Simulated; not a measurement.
# Ba4O4Ag2, PBE: a self-consistent calculation at fixed positions

Program: an electronic-structure code (development build), plane waves with its own PAW datasets. The cell is a known structure type with other elements put in, at an estimated volume. It was generated, and needn't be a real material.

## Input

Lengths are in Å, energies in eV and positions fractional. Keys for the starting density, mixing and convergence are left out.

```yaml
crystal:
  lattice:
    - [0.0, 0.0, 6.248961]
    - [6.313751, -3.208664, 3.12448]
    - [6.313751, 3.208664, -3.12448]
  atoms:
    - { symbol: Ba, position: [0.29327, 0.07086, 0.6574] }
    - { symbol: Ba, position: [0.70673, 0.92914, 0.3426] }
    - { symbol: Ba, position: [0.20673, 0.6574, 0.07086] }
    - { symbol: Ba, position: [0.79327, 0.3426, 0.92914] }
    - { symbol: O, position: [0.28871, 0.82502, 0.40244] }
    - { symbol: O, position: [0.71129, 0.17498, 0.59756] }
    - { symbol: O, position: [0.21129, 0.40244, 0.82502] }
    - { symbol: O, position: [0.78871, 0.59756, 0.17498] }
    - { symbol: Ag, position: [0.25, 0.5, 0.5] }
    - { symbol: Ag, position: [0.75, 0.5, 0.5] }
kpoints:
  mp_grid: { grid: [4, 3, 3], shift: [0.5, 0.0, 0.0] }
magnetization:
  spin_polarized: false
scf:
  occupations: { method: fermi_dirac }
  lower_state_search: "off"
hamiltonian:
  pseudopotentials: { kind: paw }
  xc: pbe
basis:
  ecutwfc: 420
```

## Result

- Free energy: -41249.9999 eV per cell, -4125.0000 eV per atom (its zero depends on the PAW datasets)
- Energy extrapolated to zero smearing: -41249.9212 eV per cell
- Valence electrons: 102
- k-points at the start of the run: 12
- Spin: not polarised

Electrons near each atom are the smooth valence density's integral over a sphere (radii in Å: Ba 1.40, O 0.95, Ag 1.40). The spheres may overlap, only waves up to 11 Å⁻¹ are summed, and the values aren't ionic charges.

| Atom | Electrons |
|---|---|
| Ba 1 | 7.36 |
| Ba 2 | 7.36 |
| Ba 3 | 7.36 |
| Ba 4 | 7.36 |
| O 5 | 5.42 |
| O 6 | 5.42 |
| O 7 | 5.42 |
| O 8 | 5.42 |
| Ag 9 | 18.08 |
| Ag 10 | 18.08 |

Long-wave Fourier components of the smooth valence density, as its integral over the cell times exp(-iG·r), in electrons:

| h k l | d, Å | Re | Im |
|---|---|---|---|
| 0 1 1 | 6.314 | 33.6 | 0.00 |
| 0 0 1 | 5.721 | -32.9 | 0.00 |
| 0 1 0 | 5.721 | -32.9 | 0.00 |
| 1 0 -2 | 3.652 | -1.83 | 0.00 |
| 1 1 1 | 3.652 | -1.83 | 0.00 |
| 1 2 0 | 3.652 | 1.83 | 0.00 |
| 1 -1 -1 | 3.652 | 1.83 | 0.00 |
| 0 1 2 | 3.520 | -29.4 | 0.00 |
| 0 2 1 | 3.520 | -29.4 | 0.00 |
| 0 1 -1 | 3.209 | -3.63 | 0.00 |
| 0 2 2 | 3.157 | -6.39 | 0.00 |
| 2 1 -1 | 3.124 | 7.46 | 0.00 |
| 0 0 2 | 2.861 | 23.6 | 0.00 |
| 0 2 0 | 2.861 | 23.6 | 0.00 |

This state isn't known to be the ground state.
